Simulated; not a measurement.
# C4O2N2, PBE: a self-consistent calculation at fixed positions

Program: an electronic-structure code (development build), plane waves with its own PAW datasets. The cell is a known structure type with other elements put in, at an estimated volume. It was generated, and needn't be a real material.

## Input

Lengths are in Å, energies in eV and positions fractional. Keys for the starting density, mixing and convergence are left out.

```yaml
crystal:
  lattice:
    - [3.576468, 0.0, 0.0]
    - [0.0, 3.621758, 0.0]
    - [0.0, 0.0, 3.575663]
  atoms:
    - { symbol: C, position: [0.5, 0.255, 0.25] }
    - { symbol: C, position: [0.5, 0.745, 0.75] }
    - { symbol: O, position: [0.0, 0.748, 0.25] }
    - { symbol: O, position: [0.0, 0.252, 0.75] }
    - { symbol: "N", position: [0.258, 0.0, 0.0] }
    - { symbol: "N", position: [0.742, 0.0, 0.5] }
    - { symbol: C, position: [0.742, 0.5, 0.0] }
    - { symbol: C, position: [0.258, 0.5, 0.5] }
kpoints:
  mp_grid: { grid: [5, 5, 5], shift: [0.0, 0.0, 0.0] }
magnetization:
  spin_polarized: false
scf:
  occupations: { method: methfessel_paxton, width: 0.0104 }
  lower_state_search: "off"
hamiltonian:
  pseudopotentials: { kind: paw }
  xc: pbe
basis:
  ecutwfc: 420
```

## Result

- Free energy: -2882.2086 eV per cell, -360.2761 eV per atom (its zero depends on the PAW datasets)
- Energy extrapolated to zero smearing: -2882.2086 eV per cell
- Valence electrons: 38
- k-points at the start of the run: 27
- Spin: not polarised

Electrons near each atom are the smooth valence density's integral over a sphere (radii in Å: C 1.06, O 0.95, N 1.02). The spheres may overlap, only waves up to 11 Å⁻¹ are summed, and the values aren't ionic charges.

| Atom | Electrons |
|---|---|
| C 1 | 4.64 |
| C 2 | 4.64 |
| O 3 | 5.94 |
| O 4 | 5.94 |
| N 5 | 5.37 |
| N 6 | 5.37 |
| C 7 | 4.53 |
| C 8 | 4.53 |

Long-wave Fourier components of the smooth valence density, as its integral over the cell times exp(-iG·r), in electrons:

| h k l | d, Å | Re | Im |
|---|---|---|---|
| 0 1 0 | 3.622 | 1.80 | 0.00 |
| 1 0 0 | 3.576 | 3.39 | 0.00 |
| 1 1 0 | 2.545 | 0.08 | 0.00 |
| 1 -1 0 | 2.545 | 0.08 | 0.00 |
| 0 1 1 | 2.545 | 3.88 | 0.00 |
| 0 1 -1 | 2.545 | -3.88 | 0.00 |
| 1 0 1 | 2.529 | 0.00 | -2.01 |
| 1 0 -1 | 2.529 | 0.00 | -2.01 |
| 1 1 1 | 2.073 | 8.80 | -7.00 |
| 1 1 -1 | 2.073 | -8.80 | -7.00 |
| 1 -1 1 | 2.073 | -8.80 | -7.00 |
| 1 -1 -1 | 2.073 | 8.80 | -7.00 |
| 0 2 0 | 1.811 | -1.71 | 0.00 |
| 2 0 0 | 1.788 | 1.82 | 0.00 |

This state isn't known to be the ground state.
